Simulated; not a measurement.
# Tb4Bi2, r2SCAN +U: a self-consistent calculation at fixed positions

Program: an electronic-structure code (development build), plane waves with its own PAW datasets. The cell is a known structure type with other elements put in, then strained and with its atoms displaced. It was generated, and needn't be a real material.

## Input

Lengths are in Å, energies in eV and positions fractional. Keys for the starting density, mixing and convergence are left out.

```yaml
crystal:
  lattice:
    - [5.464669, -0.037966, -0.033181]
    - [-2.765214, 4.76429, 0.040104]
    - [-0.041232, 0.033739, 6.750624]
  atoms:
    - { symbol: Tb, position: [0.327976, 0.671317, 0.727966], spin: 6.0 }
    - { symbol: Tb, position: [0.703588, 0.349289, 0.224015], spin: 6.0 }
    - { symbol: Bi, position: [0.38854, 0.656714, 0.253176], spin: 0.0 }
    - { symbol: Bi, position: [0.716937, 0.358116, 0.814034], spin: 0.0 }
    - { symbol: Tb, position: [0.978444, 0.008003, 0.000173], spin: 6.0 }
    - { symbol: Tb, position: [0.003918, 0.013999, 0.521435], spin: 6.0 }
kpoints:
  mp_grid: { grid: [4, 4, 3], shift: [0.5, 0.0, 0.0] }
magnetization:
  spin_polarized: true
scf:
  occupations: { method: gaussian, width: 0.0211 }
hamiltonian:
  pseudopotentials: { kind: paw }
  xc: r2scan
  hubbard:
    projectors: all-electron-ortho-atomic
    sites: [{ species: Tb, l: f, u_eff: 2.83 }]
basis:
  ecutwfc: 500
```

## Result

- Free energy: -64652.1318 eV per cell, -10775.3553 eV per atom (its zero depends on the PAW datasets)
- Energy extrapolated to zero smearing: -64652.1315 eV per cell
- Valence electrons: 106
- k-points at the start of the run: 24
- Spin: collinear
- Total spin moment of the cell: about 29.4 μB

Electrons near each atom are the smooth valence density's integral over a sphere (radii in Å: Tb 1.40, Bi 1.40). The spheres may overlap, only waves up to 11 Å⁻¹ are summed, and the values aren't ionic charges. The spin moments are the program's own, from other spheres that don't overlap.

| Atom | Electrons | Spin moment, μB |
|---|---|---|
| Tb 1 | 16.77 | 6.54 |
| Tb 2 | 16.85 | 6.40 |
| Bi 3 | 13.02 | -0.09 |
| Bi 4 | 13.11 | -0.06 |
| Tb 5 | 16.80 | 6.76 |
| Tb 6 | 16.76 | 6.88 |

Long-wave Fourier components of the smooth valence density, as its integral over the cell times exp(-iG·r), in electrons:

| h k l | d, Å | Re | Im |
|---|---|---|---|
| 0 0 1 | 6.750 | 5.42 | 1.27 |
| 1 -1 0 | 4.764 | 3.83 | 6.84 |
| 0 1 0 | 4.745 | 0.64 | -0.43 |
| 1 0 0 | 4.707 | 7.52 | 6.61 |
| 1 -1 -1 | 3.921 | 1.97 | -2.79 |
| 0 1 1 | 3.900 | -9.65 | -3.22 |
| 1 0 -1 | 3.871 | -9.70 | 4.87 |
| 1 -1 1 | 3.864 | -7.68 | -7.06 |
| 0 1 -1 | 3.864 | 4.44 | -9.23 |
| 1 0 1 | 3.851 | 8.89 | 15.1 |
| 0 0 2 | 3.375 | -14.6 | -4.12 |
| 1 -1 -2 | 2.774 | 33.1 | 1.24 |
| 0 1 2 | 2.763 | 42.2 | -7.25 |
| 1 -2 0 | 2.754 | 55.8 | 1.50 |

This state isn't known to be the ground state. An open f shell has many self-consistent states, and a run often ends in a higher one.
